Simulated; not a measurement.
# N2C2O2H5AlSc3, r2SCAN: a self-consistent calculation at fixed positions

Program: an electronic-structure code (development build), plane waves with its own PAW datasets. The cell is a stack of two films. It was generated, and needn't be a real material.

## Input

Lengths are in Å, energies in eV and positions fractional. Keys for the starting density, mixing and convergence are left out.

```yaml
crystal:
  lattice:
    - [4.427072, -0.021217, -0.012765]
    - [-0.172049, -4.091949, -0.015217]
    - [-0.026669, 0.035568, 9.195361]
  atoms:
    - { symbol: "N", position: [0.428001, 0.23911, 0.297682] }
    - { symbol: C, position: [0.378711, 0.523922, 0.066171] }
    - { symbol: C, position: [0.218569, 0.333015, 0.184062] }
    - { symbol: O, position: [0.842272, 0.761065, 0.403899] }
    - { symbol: O, position: [0.601424, 0.72135, 0.091376] }
    - { symbol: H, position: [0.094492, 0.102945, 0.146043] }
    - { symbol: H, position: [0.060803, 0.506269, 0.235016] }
    - { symbol: H, position: [0.300245, 0.148019, 0.390031] }
    - { symbol: H, position: [0.547171, 0.043027, 0.254738] }
    - { symbol: H, position: [0.566521, 0.447315, 0.325361] }
    - { symbol: Al, position: [0.058385, 0.334824, 0.630346] }
    - { symbol: "N", position: [0.56226, 0.845802, 0.865211] }
    - { symbol: Sc, position: [0.570218, 0.848414, 0.630518] }
    - { symbol: Sc, position: [0.566752, 0.348647, 0.865905] }
    - { symbol: Sc, position: [0.062102, 0.846952, 0.867101] }
kpoints:
  mp_grid: { grid: [4, 5, 2], shift: [0.5, 0.0, 0.0] }
magnetization:
  spin_polarized: false
scf:
  occupations: { method: fermi_dirac, width: 0.0138 }
  lower_state_search: "off"
hamiltonian:
  pseudopotentials: { kind: paw }
  xc: r2scan
basis:
  ecutwfc: 500
```

## Result

- Free energy: -9451.4831 eV per cell, -630.0989 eV per atom (its zero depends on the PAW datasets)
- Energy extrapolated to zero smearing: -9451.4808 eV per cell
- Valence electrons: 71
- k-points at the start of the run: 20
- Spin: not polarised

Electrons near each atom are the smooth valence density's integral over a sphere (radii in Å: N 1.02, C 1.06, O 0.95, H 0.66, Al 1.40, Sc 1.40). The spheres may overlap, only waves up to 11 Å⁻¹ are summed, and the values aren't ionic charges.

| Atom | Electrons |
|---|---|
| N 1 | 5.61 |
| C 2 | 4.76 |
| C 3 | 4.74 |
| O 4 | 5.44 |
| O 5 | 5.91 |
| H 6 | 0.84 |
| H 7 | 0.83 |
| H 8 | 0.84 |
| H 9 | 0.88 |
| H 10 | 0.86 |
| Al 11 | 1.94 |
| N 12 | 5.05 |
| Sc 13 | 9.57 |
| Sc 14 | 10.15 |
| Sc 15 | 9.68 |

Long-wave Fourier components of the smooth valence density, as its integral over the cell times exp(-iG·r), in electrons:

| h k l | d, Å | Re | Im |
|---|---|---|---|
| 0 0 1 | 9.195 | 11.1 | 8.14 |
| 0 0 2 | 4.598 | -4.78 | 9.75 |
| 1 0 0 | 4.424 | -16.7 | 4.70 |
| 0 1 0 | 4.093 | 1.72 | 11.6 |
| 1 0 -1 | 3.996 | 0.83 | -1.60 |
| 1 0 1 | 3.977 | -8.92 | -7.11 |
| 0 1 -1 | 3.750 | 2.29 | -7.34 |
| 0 1 1 | 3.728 | -12.5 | 6.02 |
| 1 0 -2 | 3.198 | 3.72 | -1.91 |
| 1 0 2 | 3.178 | -1.06 | 9.23 |
| 0 1 -2 | 3.069 | -3.73 | 5.83 |
| 0 0 3 | 3.065 | -6.11 | 6.18 |
| 1 -1 0 | 3.062 | 12.8 | -1.73 |
| 0 1 2 | 3.045 | 1.00 | 9.24 |

This state isn't known to be the ground state.
